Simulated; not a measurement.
# Cd2O2Br2, PBEsol: a self-consistent calculation at fixed positions

Program: an electronic-structure code (development build), plane waves with its own PAW datasets. The cell is a known structure type with other elements put in, then strained and with its atoms displaced. It was generated, and needn't be a real material.

## Input

Lengths are in Å, energies in eV and positions fractional. Keys for the starting density, mixing and convergence are left out.

```yaml
crystal:
  lattice:
    - [3.594888, -0.004086, 0.001852]
    - [-0.003644, 3.194436, 0.021987]
    - [0.003957, 0.052663, 7.703819]
  atoms:
    - { symbol: Cd, position: [0.002766, 0.510503, 0.105927] }
    - { symbol: Cd, position: [0.487982, 0.016638, 0.882542] }
    - { symbol: O, position: [0.997537, 0.979317, 0.980428] }
    - { symbol: O, position: [0.495178, 0.496139, 0.028148] }
    - { symbol: Br, position: [0.985391, 0.017558, 0.334019] }
    - { symbol: Br, position: [0.505668, 0.502265, 0.668427] }
kpoints:
  mp_grid: { grid: [5, 6, 3], shift: [0.5, 0.5, 0.0] }
magnetization:
  spin_polarized: false
scf:
  occupations: { method: fermi_dirac }
  lower_state_search: "off"
hamiltonian:
  pseudopotentials: { kind: paw }
  xc: pbesol
basis:
  ecutwfc: 420
```

## Result

- Free energy: -22952.7441 eV per cell, -3825.4573 eV per atom (its zero depends on the PAW datasets)
- Energy extrapolated to zero smearing: -22952.6734 eV per cell
- Valence electrons: 66
- k-points at the start of the run: 45
- Spin: not polarised

Electrons near each atom are the smooth valence density's integral over a sphere (radii in Å: Cd 1.40, O 0.95, Br 1.40). The spheres may overlap, only waves up to 11 Å⁻¹ are summed, and the values aren't ionic charges.

| Atom | Electrons |
|---|---|
| Cd 1 | 20.57 |
| Cd 2 | 20.25 |
| O 3 | 6.05 |
| O 4 | 5.98 |
| Br 5 | 6.30 |
| Br 6 | 6.41 |

Long-wave Fourier components of the smooth valence density, as its integral over the cell times exp(-iG·r), in electrons:

| h k l | d, Å | Re | Im |
|---|---|---|---|
| 0 0 1 | 7.703 | 33.6 | 0.77 |
| 0 0 2 | 3.852 | 10.5 | -0.04 |
| 1 0 0 | 3.595 | -0.02 | -0.98 |
| 1 0 1 | 3.259 | 1.35 | -23.7 |
| 1 0 -1 | 3.256 | -0.03 | 21.2 |
| 0 1 0 | 3.194 | -0.02 | -0.37 |
| 0 1 1 | 2.965 | 0.46 | 13.8 |
| 0 1 -1 | 2.936 | -1.67 | -13.2 |
| 1 0 2 | 2.629 | 2.49 | -18.3 |
| 1 0 -2 | 2.627 | 1.39 | 17.6 |
| 0 0 3 | 2.568 | -0.96 | -1.98 |
| 0 1 2 | 2.475 | 0.49 | 28.7 |
| 0 1 -2 | 2.442 | -3.40 | -27.3 |
| 1 -1 0 | 2.390 | -11.4 | -2.67 |

This state isn't known to be the ground state.
